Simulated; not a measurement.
# Au4P8Ba2, r2SCAN: a self-consistent calculation at fixed positions

Program: an electronic-structure code (development build), plane waves with its own PAW datasets. The cell is a crystal's, with a point defect. It was generated, and needn't be a real material.

## Input

Lengths are in Å, energies in eV and positions fractional. Keys for the starting density, mixing and convergence are left out.

```yaml
crystal:
  lattice:
    - [-3.28256, 4.393882, -0.001866]
    - [3.311711, 0.016828, 10.870589]
    - [3.284345, 4.395194, 0.014995]
  atoms:
    - { symbol: Au, position: [0.281663, 0.576021, 0.980174] }
    - { symbol: Au, position: [0.953236, 0.928178, 0.288755] }
    - { symbol: P, position: [0.713577, 0.417154, 0.051088] }
    - { symbol: Au, position: [0.052427, 0.073153, 0.7303] }
    - { symbol: Ba, position: [0.122828, 0.254791, 0.143457] }
    - { symbol: Ba, position: [0.87735, 0.749155, 0.845539] }
    - { symbol: Au, position: [0.122342, 0.58826, 0.377169] }
    - { symbol: P, position: [0.497359, 0.593059, 0.508896] }
    - { symbol: P, position: [0.505208, 0.912359, 0.468896] }
    - { symbol: P, position: [0.382099, 0.90584, 0.154527] }
    - { symbol: P, position: [0.855005, 0.400048, 0.59804] }
    - { symbol: P, position: [0.506463, 0.410156, 0.486567] }
    - { symbol: P, position: [0.484003, 0.083577, 0.546947] }
    - { symbol: P, position: [0.581828, 0.095454, 0.896975] }
kpoints:
  mp_grid: { grid: [4, 2, 4], shift: [0.0, 0.0, 0.5] }
magnetization:
  spin_polarized: false
scf:
  occupations: { method: fermi_dirac }
hamiltonian:
  pseudopotentials: { kind: paw }
  xc: r2scan
total_charge: 2
basis:
  ecutwfc: 500
```

## Result

- Free energy: -70678.2520 eV per cell, -5048.4466 eV per atom (its zero depends on the PAW datasets)
- Energy extrapolated to zero smearing: -70678.1430 eV per cell
- Valence electrons: 134
- k-points at the start of the run: 16
- Spin: not polarised

Electrons near each atom are the smooth valence density's integral over a sphere (radii in Å: Au 1.40, P 1.39, Ba 1.40). The spheres may overlap, only waves up to 11 Å⁻¹ are summed, and the values aren't ionic charges.

| Atom | Electrons |
|---|---|
| Au 1 | 18.26 |
| Au 2 | 17.99 |
| P 3 | 4.29 |
| Au 4 | 17.93 |
| Ba 5 | 7.29 |
| Ba 6 | 7.28 |
| Au 7 | 18.39 |
| P 8 | 4.66 |
| P 9 | 5.09 |
| P 10 | 4.90 |
| P 11 | 4.61 |
| P 12 | 4.77 |
| P 13 | 4.99 |
| P 14 | 4.60 |

Long-wave Fourier components of the smooth valence density, as its integral over the cell times exp(-iG·r), in electrons:

| h k l | d, Å | Re | Im |
|---|---|---|---|
| 0 1 0 | 10.862 | 0.87 | 13.0 |
| 0 2 0 | 5.431 | 34.9 | -20.9 |
| 0 1 1 | 5.121 | 5.75 | 6.57 |
| 1 -1 0 | 5.115 | 9.23 | 13.1 |
| 1 0 0 | 5.109 | 29.5 | -21.8 |
| 0 0 1 | 5.107 | -2.07 | -8.11 |
| 1 0 1 | 4.394 | -10.2 | -12.9 |
| 0 2 1 | 4.269 | 11.3 | -8.13 |
| 1 -2 0 | 4.260 | 35.5 | -5.89 |
| 1 1 0 | 4.251 | 18.8 | 19.6 |
| 0 1 -1 | 4.245 | -18.1 | -7.03 |
| 1 1 1 | 4.078 | 22.8 | 3.19 |
| 1 -1 1 | 4.069 | 4.92 | 18.8 |
| 0 3 0 | 3.621 | 5.44 | 22.0 |

This state isn't known to be the ground state.
